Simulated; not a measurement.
# Sn2Rb4Au7, r2SCAN: a self-consistent calculation at fixed positions

Program: an electronic-structure code (development build), plane waves with its own PAW datasets. The cell is strained, with displaced atoms. It was generated, and needn't be a real material.

## Input

Lengths are in Å, energies in eV and positions fractional. Keys for the starting density, mixing and convergence are left out.

```yaml
crystal:
  lattice:
    - [6.84259, 0.001827, 0.000407]
    - [-3.419713, 5.926944, 0.003891]
    - [-3.420187, 1.98178, 9.760279]
  atoms:
    - { symbol: Sn, position: [0.444048, 0.552463, 0.352495] }
    - { symbol: Sn, position: [0.552472, 0.440903, 0.650684] }
    - { symbol: Rb, position: [0.810906, 0.178447, 0.435602] }
    - { symbol: Rb, position: [0.185515, 0.810141, 0.565165] }
    - { symbol: Au, position: [0.99922, 0.997919, 0.007076] }
    - { symbol: Au, position: [0.791429, 0.218244, 0.766922] }
    - { symbol: Au, position: [0.786302, 0.803721, 0.768175] }
    - { symbol: Au, position: [0.196145, 0.198874, 0.769942] }
    - { symbol: Au, position: [0.214678, 0.782184, 0.233956] }
    - { symbol: Au, position: [0.814916, 0.78206, 0.232552] }
    - { symbol: Au, position: [0.211083, 0.188726, 0.232148] }
    - { symbol: Rb, position: [0.692547, 0.314709, 0.055331] }
    - { symbol: Rb, position: [0.31316, 0.689405, 0.943944] }
kpoints:
  mp_grid: { grid: [3, 3, 2], shift: [0.0, 0.0, 0.5] }
magnetization:
  spin_polarized: false
scf:
  occupations: { method: gaussian, width: 0.0741 }
  lower_state_search: "off"
hamiltonian:
  pseudopotentials: { kind: paw }
  xc: r2scan
basis:
  ecutwfc: 500
```

## Result

- Free energy: -117338.7608 eV per cell, -9026.0585 eV per atom (its zero depends on the PAW datasets)
- Energy extrapolated to zero smearing: -117338.7580 eV per cell
- Valence electrons: 197
- k-points at the start of the run: 9
- Spin: not polarised

Electrons near each atom are the smooth valence density's integral over a sphere (radii in Å: Sn 1.40, Rb 1.40, Au 1.40). The spheres may overlap, only waves up to 11 Å⁻¹ are summed, and the values aren't ionic charges.

| Atom | Electrons |
|---|---|
| Sn 1 | 12.37 |
| Sn 2 | 12.40 |
| Rb 3 | 7.45 |
| Rb 4 | 7.45 |
| Au 5 | 17.89 |
| Au 6 | 17.90 |
| Au 7 | 17.88 |
| Au 8 | 17.89 |
| Au 9 | 17.94 |
| Au 10 | 17.91 |
| Au 11 | 17.90 |
| Rb 12 | 7.46 |
| Rb 13 | 7.45 |

Long-wave Fourier components of the smooth valence density, as its integral over the cell times exp(-iG·r), in electrons:

| h k l | d, Å | Re | Im |
|---|---|---|---|
| 0 0 1 | 9.759 | 14.9 | -0.62 |
| 1 0 0 | 5.811 | 22.2 | -0.51 |
| 0 1 0 | 5.808 | 21.4 | 0.80 |
| 1 -1 -1 | 5.808 | 18.7 | -0.39 |
| 0 1 1 | 5.497 | 52.4 | 0.36 |
| 1 0 -1 | 5.493 | 52.8 | 1.79 |
| 1 -1 0 | 5.491 | 50.5 | -3.08 |
| 0 0 2 | 4.880 | -64.6 | -0.54 |
| 1 0 1 | 4.608 | -6.74 | -1.43 |
| 1 -1 -2 | 4.606 | -4.96 | 3.62 |
| 0 1 -1 | 4.604 | -7.32 | -0.18 |
| 0 1 2 | 4.169 | -2.56 | -1.08 |
| 1 0 -2 | 4.164 | -3.57 | 2.08 |
| 1 -1 1 | 4.164 | 0.57 | -0.74 |

This state isn't known to be the ground state.
